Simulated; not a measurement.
# La2Co2O3Se2, r2SCAN: a self-consistent calculation at fixed positions

Program: an electronic-structure code (development build), plane waves with its own PAW datasets. The cell is strained, with displaced atoms. It was generated, and needn't be a real material.

## Input

Lengths are in Å, energies in eV and positions fractional. Keys for the starting density, mixing and convergence are left out.

```yaml
crystal:
  lattice:
    - [0.006607, 4.09813, 0.001399]
    - [4.099444, 0.006607, 0.004072]
    - [2.043808, 2.049202, -9.303329]
  atoms:
    - { symbol: La, position: [0.660541, 0.665639, 0.636354] }
    - { symbol: La, position: [0.302911, 0.311151, 0.374073] }
    - { symbol: Co, position: [0.020998, 0.492271, 0.002393] }
    - { symbol: Co, position: [0.524317, 0.003497, 0.995909] }
    - { symbol: O, position: [0.250167, 0.763557, 0.500075] }
    - { symbol: O, position: [0.731874, 0.239144, 0.500556] }
    - { symbol: O, position: [0.516726, 0.506805, 0.003991] }
    - { symbol: Se, position: [0.078049, 0.093068, 0.81583] }
    - { symbol: Se, position: [0.920383, 0.917018, 0.19205] }
kpoints:
  mp_grid: { grid: [5, 5, 2], shift: [0.0, 0.0, 0.0] }
magnetization:
  spin_polarized: false
scf:
  occupations: { method: fermi_dirac }
  lower_state_search: "off"
hamiltonian:
  pseudopotentials: { kind: paw }
  xc: r2scan
basis:
  ecutwfc: 500
```

## Result

- Free energy: -35464.0688 eV per cell, -3940.4521 eV per atom (its zero depends on the PAW datasets)
- Energy extrapolated to zero smearing: -35463.9964 eV per cell
- Valence electrons: 106
- k-points at the start of the run: 26
- Spin: not polarised

Electrons near each atom are the smooth valence density's integral over a sphere (radii in Å: La 1.40, Co 1.39, O 0.95, Se 1.40). The spheres may overlap, only waves up to 11 Å⁻¹ are summed, and the values aren't ionic charges.

| Atom | Electrons |
|---|---|
| La 1 | 8.19 |
| La 2 | 8.24 |
| Co 3 | 16.39 |
| Co 4 | 16.40 |
| O 5 | 5.75 |
| O 6 | 5.75 |
| O 7 | 5.64 |
| Se 8 | 15.11 |
| Se 9 | 15.06 |

Long-wave Fourier components of the smooth valence density, as its integral over the cell times exp(-iG·r), in electrons:

| h k l | d, Å | Re | Im |
|---|---|---|---|
| 0 0 1 | 9.306 | 25.3 | 0.17 |
| 0 0 2 | 4.653 | 25.6 | 1.03 |
| 0 1 0 | 4.005 | 12.1 | -1.87 |
| 1 0 0 | 4.003 | 11.6 | 0.31 |
| 0 1 1 | 4.002 | 10.4 | -1.40 |
| 1 0 1 | 4.002 | 10.8 | -0.31 |
| 0 1 -1 | 3.423 | -0.14 | -0.37 |
| 1 0 -1 | 3.421 | 2.62 | 2.55 |
| 1 0 2 | 3.418 | -3.25 | 0.68 |
| 0 1 2 | 3.417 | -0.61 | 1.11 |
| 0 0 3 | 3.102 | 6.69 | 1.01 |
| 1 1 1 | 2.903 | -0.52 | 1.96 |
| 1 -1 0 | 2.894 | -0.18 | 4.10 |
| 1 1 0 | 2.773 | -5.03 | 1.82 |

This state isn't known to be the ground state.
